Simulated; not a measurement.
# Nd3Sn9, PBE: a self-consistent calculation at fixed positions

Program: an electronic-structure code (development build), plane waves with its own PAW datasets. The cell is a slab in vacuum. It was generated, and needn't be a real material.

## Input

Lengths are in Å, energies in eV and positions fractional. Keys for the starting density, mixing and convergence are left out.

```yaml
crystal:
  lattice:
    - [4.668027, 0.0, 0.0]
    - [0.044879, -4.68678, 0.0]
    - [0.0, 0.0, 26.068898]
  atoms:
    - { symbol: Nd, position: [0.005988, 0.9994, 0.13735] }
    - { symbol: Nd, position: [0.984191, 0.983226, 0.318585] }
    - { symbol: Nd, position: [0.969083, 0.944718, 0.499426] }
    - { symbol: Sn, position: [0.991, 0.496007, 0.047206] }
    - { symbol: Sn, position: [0.993289, 0.484305, 0.226894] }
    - { symbol: Sn, position: [0.98706, 0.472918, 0.409765] }
    - { symbol: Sn, position: [0.48491, 0.484293, 0.139088] }
    - { symbol: Sn, position: [0.474882, 0.482557, 0.318904] }
    - { symbol: Sn, position: [0.463083, 0.45406, 0.500903] }
    - { symbol: Sn, position: [0.490691, 0.998291, 0.042609] }
    - { symbol: Sn, position: [0.483761, 0.977169, 0.227793] }
    - { symbol: Sn, position: [0.490113, 0.990653, 0.408534] }
kpoints:
  mp_grid: { grid: [4, 4, 1], shift: [0.5, 0.5, 0.0] }
magnetization:
  spin_polarized: false
scf:
  occupations: { method: fermi_dirac }
  lower_state_search: "off"
hamiltonian:
  pseudopotentials: { kind: paw }
  xc: pbe
basis:
  ecutwfc: 420
```

## Result

- Free energy: -76210.9749 eV per cell, -6350.9146 eV per atom (its zero depends on the PAW datasets)
- Energy extrapolated to zero smearing: -76210.1023 eV per cell
- Valence electrons: 168
- k-points at the start of the run: 8
- Spin: not polarised

Electrons near each atom are the smooth valence density's integral over a sphere (radii in Å: Nd 1.40, Sn 1.40). The spheres may overlap, only waves up to 11 Å⁻¹ are summed, and the values aren't ionic charges.

| Atom | Electrons |
|---|---|
| Nd 1 | 11.58 |
| Nd 2 | 11.58 |
| Nd 3 | 11.53 |
| Sn 4 | 12.13 |
| Sn 5 | 12.24 |
| Sn 6 | 12.23 |
| Sn 7 | 12.24 |
| Sn 8 | 12.24 |
| Sn 9 | 12.23 |
| Sn 10 | 12.10 |
| Sn 11 | 12.24 |
| Sn 12 | 12.23 |

Long-wave Fourier components of the smooth valence density, as the integral over the cell of the density times exp(-iG·r), in electrons:

| h k l | d, Å | Re | Im |
|---|---|---|---|
| 0 0 1 | 26.069 | -14.1 | -96.5 |
| 0 0 2 | 13.034 | 13.1 | -3.51 |
| 0 0 3 | 8.690 | -12.9 | -27.5 |
| 0 0 4 | 6.517 | 12.7 | -6.09 |
| 0 0 5 | 5.214 | -7.86 | -13.4 |
| 0 1 0 | 4.687 | -3.16 | -1.86 |
| 1 0 0 | 4.668 | -2.92 | -3.23 |
| 0 1 1 | 4.613 | 0.10 | 1.86 |
| 0 1 -1 | 4.613 | 2.27 | -1.62 |
| 1 0 1 | 4.595 | -1.29 | 0.98 |
| 1 0 -1 | 4.595 | 3.13 | -1.48 |
| 0 1 2 | 4.410 | 0.04 | 0.69 |
| 0 1 -2 | 4.410 | -0.14 | -1.91 |
| 1 0 2 | 4.394 | -1.51 | 0.56 |

This state isn't known to be the ground state. Spin polarisation was switched off, and a magnetic state may lie much lower.
